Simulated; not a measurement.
# Cl3Sn4, Hartree-Fock: a self-consistent calculation at fixed positions

Program: an electronic-structure code (development build), plane waves with its own PAW datasets. The cell is a known structure type with other elements put in, at an estimated volume. It was generated, and needn't be a real material.

## Input

Lengths are in Å, energies in eV and positions fractional. Keys for the starting density, mixing and convergence are left out.

```yaml
crystal:
  lattice:
    - [0.711885, -4.204464, 0.0]
    - [0.0, 2.162494, -3.675312]
    - [12.771908, 0.0, 0.0]
  atoms:
    - { symbol: Cl, position: [0.0, 0.0, 0.0] }
    - { symbol: Sn, position: [0.7142, 0.8571, 0.4287] }
    - { symbol: Sn, position: [0.2858, 0.1429, 0.5713] }
    - { symbol: Sn, position: [0.4286, 0.7143, 0.8571] }
    - { symbol: Sn, position: [0.5714, 0.2857, 0.1429] }
    - { symbol: Cl, position: [0.1428, 0.5714, 0.2858] }
    - { symbol: Cl, position: [0.8572, 0.4286, 0.7142] }
kpoints:
  mp_grid: { grid: [3, 3, 1], shift: [0, 0, 0] }
magnetization:
  spin_polarized: false
scf:
  occupations: { method: fermi_dirac, width: 0.0792 }
hamiltonian:
  pseudopotentials: { kind: paw }
  xc: hf
basis:
  ecutwfc: 420
```

## Result

The hybrid ran on the mesh above. Its free energy and density were then corrected to a 5×5×2 mesh, by adding the change that a PBE run showed between the two meshes.

- Free energy: -27049.8515 eV per cell, -3864.2645 eV per atom (its zero depends on the PAW datasets)
- Valence electrons: 77
- k-points at the start of the run: 4
- Spin: not polarised

Electrons near each atom are the smooth valence density's integral over a sphere (radii in Å: Cl 1.28, Sn 1.40). The spheres may overlap, only waves up to 11 Å⁻¹ are summed, and the values aren't ionic charges.

| Atom | Electrons |
|---|---|
| Cl 1 | 6.25 |
| Sn 2 | 12.05 |
| Sn 3 | 12.05 |
| Sn 4 | 11.80 |
| Sn 5 | 11.80 |
| Cl 6 | 6.25 |
| Cl 7 | 6.25 |

Long-wave Fourier components of the smooth valence density, as its integral over the cell times exp(-iG·r), in electrons:

| h k l | d, Å | Re | Im |
|---|---|---|---|
| 0 0 1 | 12.532 | -3.95 | 0.00 |
| 0 0 2 | 6.266 | 5.05 | 0.00 |
| 0 0 3 | 4.178 | -11.7 | 0.00 |
| 1 0 1 | 3.675 | 3.91 | 0.00 |
| 0 1 0 | 3.675 | 4.00 | 0.00 |
| 1 -1 0 | 3.675 | 4.00 | 0.00 |
| 1 0 0 | 3.624 | -10.9 | 0.00 |
| 0 1 1 | 3.624 | -11.0 | 0.00 |
| 1 -1 1 | 3.624 | -11.0 | 0.00 |
| 1 0 2 | 3.437 | -2.82 | 0.00 |
| 0 1 -1 | 3.437 | -2.87 | 0.00 |
| 1 -1 -1 | 3.437 | -2.87 | 0.00 |
| 1 0 -1 | 3.315 | -10.4 | 0.00 |
| 0 1 2 | 3.315 | -10.4 | 0.00 |

This state isn't known to be the ground state.
